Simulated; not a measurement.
# F8Sn4, PBE: a self-consistent calculation at fixed positions

Program: an electronic-structure code (development build), plane waves with its own PAW datasets. The cell is disordered. It was generated, and needn't be a real material.

## Input

Lengths are in Å, energies in eV and positions fractional. Keys for the starting density, mixing and convergence are left out.

```yaml
crystal:
  lattice:
    - [5.80579, -1.261646, 0.286276]
    - [-0.103354, 6.889695, -0.595806]
    - [-0.802861, -0.278882, 6.065733]
  atoms:
    - { symbol: F, position: [0.641842, 0.437284, 0.449626] }
    - { symbol: F, position: [0.941282, 0.724224, 0.347412] }
    - { symbol: F, position: [0.80814, 0.010808, 0.63097] }
    - { symbol: F, position: [0.383863, 0.103818, 0.539956] }
    - { symbol: Sn, position: [0.075845, 0.931973, 0.991557] }
    - { symbol: Sn, position: [0.102973, 0.490011, 0.639007] }
    - { symbol: Sn, position: [0.474877, 0.754388, 0.30568] }
    - { symbol: Sn, position: [0.597083, 0.402979, 0.90048] }
    - { symbol: F, position: [0.511842, 0.972853, 0.822782] }
    - { symbol: F, position: [0.516685, 0.151591, 0.225439] }
    - { symbol: F, position: [0.868298, 0.131481, 0.324916] }
    - { symbol: F, position: [0.057483, 0.49515, 0.098148] }
kpoints:
  mp_grid: { grid: [3, 3, 3], shift: [0.5, 0.5, 0.0] }
magnetization:
  spin_polarized: false
scf:
  occupations: { method: methfessel_paxton, width: 0.0321 }
  lower_state_search: "off"
hamiltonian:
  pseudopotentials: { kind: paw }
  xc: pbe
basis:
  ecutwfc: 420
```

## Result

- Free energy: -30552.6018 eV per cell, -2546.0501 eV per atom (its zero depends on the PAW datasets)
- Energy extrapolated to zero smearing: -30552.6014 eV per cell
- Valence electrons: 112
- k-points at the start of the run: 14
- Spin: not polarised

Electrons near each atom are the smooth valence density's integral over a sphere (radii in Å: F 0.96, Sn 1.40). The spheres may overlap, only waves up to 11 Å⁻¹ are summed, and the values aren't ionic charges.

| Atom | Electrons |
|---|---|
| F 1 | 6.55 |
| F 2 | 6.57 |
| F 3 | 6.52 |
| F 4 | 6.52 |
| Sn 5 | 11.70 |
| Sn 6 | 11.73 |
| Sn 7 | 11.69 |
| Sn 8 | 11.72 |
| F 9 | 6.53 |
| F 10 | 6.51 |
| F 11 | 6.51 |
| F 12 | 6.57 |

Long-wave Fourier components of the smooth valence density, as its integral over the cell times exp(-iG·r), in electrons:

| h k l | d, Å | Re | Im |
|---|---|---|---|
| 0 1 0 | 6.655 | 2.74 | -0.71 |
| 0 0 1 | 6.041 | -5.37 | -6.07 |
| 1 0 0 | 5.757 | -4.41 | 5.71 |
| 1 -1 0 | 4.992 | -13.1 | -8.18 |
| 0 1 -1 | 4.848 | -6.71 | 3.20 |
| 1 0 -1 | 4.402 | -0.24 | -6.41 |
| 0 1 1 | 4.174 | 10.2 | -1.06 |
| 1 0 1 | 3.967 | 6.01 | -3.88 |
| 1 1 0 | 3.911 | 2.49 | 9.51 |
| 1 -1 1 | 3.890 | 4.66 | -11.8 |
| 1 -1 -1 | 3.807 | 2.36 | -11.9 |
| 1 1 -1 | 3.550 | 17.3 | 2.48 |
| 0 2 0 | 3.328 | 23.5 | 3.21 |
| 1 -2 0 | 3.240 | 14.1 | -0.43 |

This state isn't known to be the ground state.
